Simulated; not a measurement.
# Co2Sb2S2, a composed functional: a self-consistent calculation at fixed positions

Program: an electronic-structure code (development build), plane waves with its own PAW datasets. The cell is strained, with displaced atoms. It was generated, and needn't be a real material.

## Input

Lengths are in Å, energies in eV and positions fractional. Keys for the starting density, mixing and convergence are left out.

```yaml
crystal:
  lattice:
    - [5.027203, 0.026642, -0.003147]
    - [0.031994, 5.901561, -0.015854]
    - [-0.00233, -0.009775, 3.671537]
  atoms:
    - { symbol: Co, position: [0.304442, 0.975919, 0.993215], spin: 3.0 }
    - { symbol: Co, position: [0.71082, 0.493512, 0.501753], spin: 3.0 }
    - { symbol: Sb, position: [0.047611, 0.369263, 0.029032] }
    - { symbol: Sb, position: [0.94518, 0.858106, 0.527638] }
    - { symbol: S, position: [0.467474, 0.63505, 0.963921] }
    - { symbol: S, position: [0.50555, 0.138438, 0.458209] }
kpoints:
  mp_grid: { grid: [4, 3, 5], shift: [0, 0, 0] }
magnetization:
  spin_polarized: true
scf:
  occupations: { method: fermi_dirac }
hamiltonian:
  pseudopotentials: { kind: paw }
  xc:
    exchange: pbe
    correlation: pbe
    exx: [{ coeff: 0.384, omega: 1.077 }, { coeff: 0.092 }]
basis:
  ecutwfc: 420
```

## Result

- Free energy: -25034.3740 eV per cell, -4172.3957 eV per atom (its zero depends on the PAW datasets)
- Energy extrapolated to zero smearing: -25034.3573 eV per cell
- Valence electrons: 76
- k-points at the start of the run: 31
- Spin: collinear
- Total spin moment of the cell: about 2.6 μB

Electrons near each atom are the smooth valence density's integral over a sphere (radii in Å: Co 1.39, Sb 1.40, S 1.32). The spheres may overlap, only waves up to 11 Å⁻¹ are summed, and the values aren't ionic charges. The spin moments are the program's own, from other spheres that don't overlap.

| Atom | Electrons | Spin moment, μB |
|---|---|---|
| Co 1 | 16.90 | 2.03 |
| Co 2 | 16.96 | 1.19 |
| Sb 3 | 13.08 | -0.13 |
| Sb 4 | 13.09 | -0.10 |
| S 5 | 5.51 | -0.02 |
| S 6 | 5.44 | 0.04 |

Long-wave Fourier components of the smooth valence density, as its integral over the cell times exp(-iG·r), in electrons:

| h k l | d, Å | Re | Im |
|---|---|---|---|
| 0 1 0 | 5.901 | -1.01 | 2.21 |
| 1 0 0 | 5.027 | 5.24 | 0.27 |
| 1 1 0 | 3.847 | -3.70 | -21.9 |
| 1 -1 0 | 3.807 | 0.03 | -21.6 |
| 0 0 1 | 3.671 | -0.13 | 0.53 |
| 0 1 -1 | 3.125 | 13.8 | -8.67 |
| 0 1 1 | 3.110 | 6.82 | -5.42 |
| 1 0 -1 | 2.967 | -0.56 | -29.9 |
| 1 0 1 | 2.963 | -1.41 | -30.2 |
| 0 2 0 | 2.951 | 21.2 | 16.9 |
| 1 1 -1 | 2.662 | -11.3 | -16.6 |
| 1 1 1 | 2.650 | -12.7 | -11.8 |
| 1 -1 1 | 2.646 | -13.8 | 17.6 |
| 1 -1 -1 | 2.639 | -17.4 | 13.2 |

This state isn't known to be the ground state.
